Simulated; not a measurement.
# Sr4Cu2O6, PBE +U: a self-consistent calculation at fixed positions

Program: an electronic-structure code (development build), plane waves with its own PAW datasets. The cell matches entry 2002247 of the Crystallography Open Database, at 0.989 times its volume per atom.

## Input

Lengths are in Å, energies in eV and positions fractional. Keys for the starting density, mixing and convergence are left out.

```yaml
crystal:
  lattice:
    - [0.0, 0.0, 3.47179129]
    - [-12.63991043, 3.89717289, 0.0]
    - [6.31995521, 1.94858644, -1.73589564]
  atoms:
    - { symbol: Sr, position: [0.4262, 0.0738, 0.8524], spin: 0.0 }
    - { symbol: Sr, position: [0.9262, 0.5738, 0.8524], spin: 0.0 }
    - { symbol: Sr, position: [0.0738, 0.4262, 0.1476], spin: 0.0 }
    - { symbol: Sr, position: [0.5738, 0.9262, 0.1476], spin: 0.0 }
    - { symbol: Cu, position: [0.25, 0.25, 0.5], spin: 1.0 }
    - { symbol: Cu, position: [0.75, 0.75, 0.5], spin: 1.0 }
    - { symbol: O, position: [0.327, 0.173, 0.654], spin: 0.0 }
    - { symbol: O, position: [0.827, 0.673, 0.654], spin: 0.0 }
    - { symbol: O, position: [0.173, 0.327, 0.346], spin: 0.0 }
    - { symbol: O, position: [0.673, 0.827, 0.346], spin: 0.0 }
    - { symbol: O, position: [0.0, 0.0, 0.0], spin: 0.0 }
    - { symbol: O, position: [0.5, 0.5, 0.0], spin: 0.0 }
kpoints:
  mp_grid: { grid: [6, 3, 5], shift: [0.0, 0.5, 0.0] }
magnetization:
  spin_polarized: true
scf:
  occupations: { method: gaussian, width: 0.0354 }
hamiltonian:
  pseudopotentials: { kind: paw }
  xc: pbe
  hubbard:
    projectors: all-electron-ortho-atomic
    sites: [{ species: Cu, l: d, u: 3.16, j: 0.7 }]
basis:
  ecutwfc: 420
```

## Result

- Free energy: -30840.8115 eV per cell, -2570.0676 eV per atom (its zero depends on the PAW datasets)
- Energy extrapolated to zero smearing: -30840.8115 eV per cell
- Valence electrons: 114
- k-points at the start of the run: 46 (the crystal's symmetry wasn't imposed)
- Spin: collinear
- Total spin moment of the cell: about 0.0 μB

Electrons near each atom are the smooth valence density's integral over a sphere (radii in Å: Sr 1.40, Cu 1.40, O 0.95). The spheres may overlap, only waves up to 11 Å⁻¹ are summed, and the values aren't ionic charges. The spin moments are the program's own, from other spheres that don't overlap.

| Atom | Electrons | Spin moment, μB |
|---|---|---|
| Sr 1 | 8.16 | 0.00 |
| Sr 2 | 8.16 | 0.00 |
| Sr 3 | 8.16 | 0.00 |
| Sr 4 | 8.16 | 0.00 |
| Cu 5 | 19.17 | -0.39 |
| Cu 6 | 19.17 | 0.39 |
| O 7 | 5.64 | -0.06 |
| O 8 | 5.64 | 0.06 |
| O 9 | 5.64 | -0.06 |
| O 10 | 5.64 | 0.06 |
| O 11 | 5.68 | 0.00 |
| O 12 | 5.68 | 0.00 |

Long-wave Fourier components of the smooth valence density, as its integral over the cell times exp(-iG·r), in electrons:

| h k l | d, Å | Re | Im |
|---|---|---|---|
| 0 2 -1 | 6.320 | 29.5 | 0.00 |
| 0 2 0 | 3.724 | -18.7 | 0.00 |
| 0 0 1 | 3.724 | -18.7 | 0.00 |
| 1 -1 0 | 3.348 | 38.3 | 0.00 |
| 1 1 -1 | 3.348 | 38.3 | 0.00 |
| 0 4 -2 | 3.160 | 7.90 | 0.00 |
| 0 4 -1 | 2.861 | -18.8 | 0.00 |
| 0 2 -2 | 2.861 | -18.8 | 0.00 |
| 1 -3 1 | 2.679 | 34.6 | 0.00 |
| 1 3 -2 | 2.679 | 34.6 | 0.00 |
| 1 1 0 | 2.592 | -50.5 | 0.00 |
| 1 -1 -1 | 2.592 | -50.5 | 0.00 |
| 1 3 -1 | 2.398 | -8.95 | 0.00 |
| 1 -1 1 | 2.398 | -8.95 | 0.00 |

This state isn't known to be the ground state.
